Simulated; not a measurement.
# Pb4Cr2O10, PBEsol: a self-consistent calculation at fixed positions

Program: an electronic-structure code (development build), plane waves with its own PAW datasets. The cell matches entry 8103050 of the Crystallography Open Database, at 1.046 times its volume per atom.

## Input

Lengths are in Å, energies in eV and positions fractional. Keys for the starting density, mixing and convergence are left out.

```yaml
crystal:
  lattice:
    - [7.13832295, 2.89507395, 0.0]
    - [7.13832295, -2.89507395, 0.0]
    - [3.09877223, 0.0, -6.58851523]
  atoms:
    - { symbol: Pb, position: [0.02039, 0.02039, 0.73307] }
    - { symbol: Pb, position: [0.97961, 0.97961, 0.26693] }
    - { symbol: Pb, position: [0.35691, 0.35691, 0.11279] }
    - { symbol: Pb, position: [0.64309, 0.64309, 0.88721] }
    - { symbol: Cr, position: [0.32999, 0.32999, 0.6595] }
    - { symbol: Cr, position: [0.67001, 0.67001, 0.3405] }
    - { symbol: O, position: [0.4074, 0.4074, 0.4072] }
    - { symbol: O, position: [0.5926, 0.5926, 0.5928] }
    - { symbol: O, position: [0.2043, 0.2043, 0.7042] }
    - { symbol: O, position: [0.7957, 0.7957, 0.2958] }
    - { symbol: O, position: [0.5842, 0.1192, 0.7728] }
    - { symbol: O, position: [0.8808, 0.4158, 0.2272] }
    - { symbol: O, position: [0.4158, 0.8808, 0.2272] }
    - { symbol: O, position: [0.1192, 0.5842, 0.7728] }
    - { symbol: O, position: [0.2474, 0.7526, 0.0] }
    - { symbol: O, position: [0.7526, 0.2474, 0.0] }
kpoints:
  mp_grid: { grid: [4, 4, 3], shift: [0.0, 0.0, 0.0] }
magnetization:
  spin_polarized: false
scf:
  occupations: { method: fermi_dirac }
  lower_state_search: "off"
hamiltonian:
  pseudopotentials: { kind: paw }
  xc: pbesol
basis:
  ecutwfc: 420
```

## Result

- Free energy: -59325.9622 eV per cell, -3707.8726 eV per atom (its zero depends on the PAW datasets)
- Energy extrapolated to zero smearing: -59325.9621 eV per cell
- Valence electrons: 144
- k-points at the start of the run: 17
- Spin: not polarised

Electrons near each atom are the smooth valence density's integral over a sphere (radii in Å: Pb 1.40, Cr 1.40, O 0.95). The spheres may overlap, only waves up to 11 Å⁻¹ are summed, and the values aren't ionic charges.

| Atom | Electrons |
|---|---|
| Pb 1 | 11.83 |
| Pb 2 | 11.83 |
| Pb 3 | 11.80 |
| Pb 4 | 11.80 |
| Cr 5 | 16.32 |
| Cr 6 | 16.32 |
| O 7 | 5.61 |
| O 8 | 5.61 |
| O 9 | 5.62 |
| O 10 | 5.62 |
| O 11 | 5.61 |
| O 12 | 5.61 |
| O 13 | 5.61 |
| O 14 | 5.61 |
| O 15 | 5.59 |
| O 16 | 5.59 |

Long-wave Fourier components of the smooth valence density, as its integral over the cell times exp(-iG·r), in electrons:

| h k l | d, Å | Re | Im |
|---|---|---|---|
| 0 0 1 | 6.588 | 3.99 | 0.00 |
| 1 1 0 | 6.460 | 3.99 | 0.00 |
| 1 1 1 | 6.086 | 3.27 | 0.00 |
| 0 1 0 | 5.284 | -10.6 | 0.00 |
| 1 0 0 | 5.284 | -10.6 | 0.00 |
| 0 1 1 | 4.524 | 17.8 | 0.00 |
| 1 0 1 | 4.524 | 17.8 | 0.00 |
| 1 1 -1 | 3.863 | 16.8 | 0.00 |
| 0 1 -1 | 3.811 | -15.4 | 0.00 |
| 1 0 -1 | 3.811 | -15.4 | 0.00 |
| 1 1 2 | 3.625 | 26.5 | 0.00 |
| 1 2 1 | 3.609 | -9.68 | 0.00 |
| 2 1 1 | 3.609 | -9.68 | 0.00 |
| 2 2 1 | 3.560 | 28.2 | 0.00 |

This state isn't known to be the ground state.
